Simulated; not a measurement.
# Ba2O6NaOs, revPBE: a self-consistent calculation at fixed positions

Program: an electronic-structure code (development build), plane waves with its own PAW datasets. The cell is strained, with displaced atoms. It was generated, and needn't be a real material.

## Input

Lengths are in Å, energies in eV and positions fractional. Keys for the starting density, mixing and convergence are left out.

```yaml
crystal:
  lattice:
    - [-0.089004, 4.234628, 4.273253]
    - [4.131474, -0.04072, 4.224969]
    - [4.190955, 4.245824, -0.1002]
  atoms:
    - { symbol: Ba, position: [0.264527, 0.258381, 0.249464] }
    - { symbol: Ba, position: [0.750176, 0.745507, 0.747522] }
    - { symbol: O, position: [0.783988, 0.22015, 0.220639] }
    - { symbol: O, position: [0.248027, 0.76063, 0.221983] }
    - { symbol: O, position: [0.218585, 0.785805, 0.766678] }
    - { symbol: O, position: [0.771902, 0.20949, 0.787388] }
    - { symbol: O, position: [0.229367, 0.219918, 0.79453] }
    - { symbol: O, position: [0.777128, 0.785801, 0.21672] }
    - { symbol: Na, position: [0.504652, 0.493351, 0.507526] }
    - { symbol: Os, position: [0.000748, 0.988984, 0.011084] }
kpoints:
  mp_grid: { grid: [4, 4, 4], shift: [0.0, 0.5, 0.5] }
magnetization:
  spin_polarized: false
scf:
  occupations: { method: fermi_dirac, width: 0.0304 }
  lower_state_search: "off"
hamiltonian:
  pseudopotentials: { kind: paw }
  xc: revpbe
basis:
  ecutwfc: 420
```

## Result

- Free energy: -28212.0606 eV per cell, -2821.2061 eV per atom (its zero depends on the PAW datasets)
- Energy extrapolated to zero smearing: -28212.0497 eV per cell
- Valence electrons: 81
- k-points at the start of the run: 32
- Spin: not polarised

Electrons near each atom are the smooth valence density's integral over a sphere (radii in Å: Ba 1.40, O 0.95, Na 1.40, Os 1.40). The spheres may overlap, only waves up to 11 Å⁻¹ are summed, and the values aren't ionic charges.

| Atom | Electrons |
|---|---|
| Ba 1 | 7.33 |
| Ba 2 | 7.32 |
| O 3 | 5.71 |
| O 4 | 5.65 |
| O 5 | 5.68 |
| O 6 | 5.67 |
| O 7 | 5.64 |
| O 8 | 5.72 |
| Na 9 | 8.47 |
| Os 10 | 15.98 |

Long-wave Fourier components of the smooth valence density, as the integral over the cell of the density times exp(-iG·r), in electrons:

| h k l | d, Å | Re | Im |
|---|---|---|---|
| 0 0 1 | 4.978 | 11.0 | -0.52 |
| 1 0 0 | 4.961 | 8.70 | 0.02 |
| 0 1 0 | 4.886 | 10.2 | 0.56 |
| 1 1 1 | 4.824 | 9.69 | 0.04 |
| 1 1 0 | 4.297 | 19.1 | 1.92 |
| 1 0 1 | 4.260 | 18.7 | -0.33 |
| 0 1 1 | 4.204 | 19.1 | -0.11 |
| 1 0 -1 | 3.059 | 14.8 | 0.29 |
| 0 1 -1 | 3.044 | 14.9 | -0.07 |
| 2 1 1 | 3.007 | 13.7 | 0.25 |
| 1 -1 0 | 3.003 | 14.3 | -0.09 |
| 1 1 2 | 2.981 | 13.8 | -2.67 |
| 1 2 1 | 2.954 | 13.9 | 1.89 |
| 1 1 -1 | 2.616 | -0.34 | 0.76 |

This state isn't known to be the ground state.
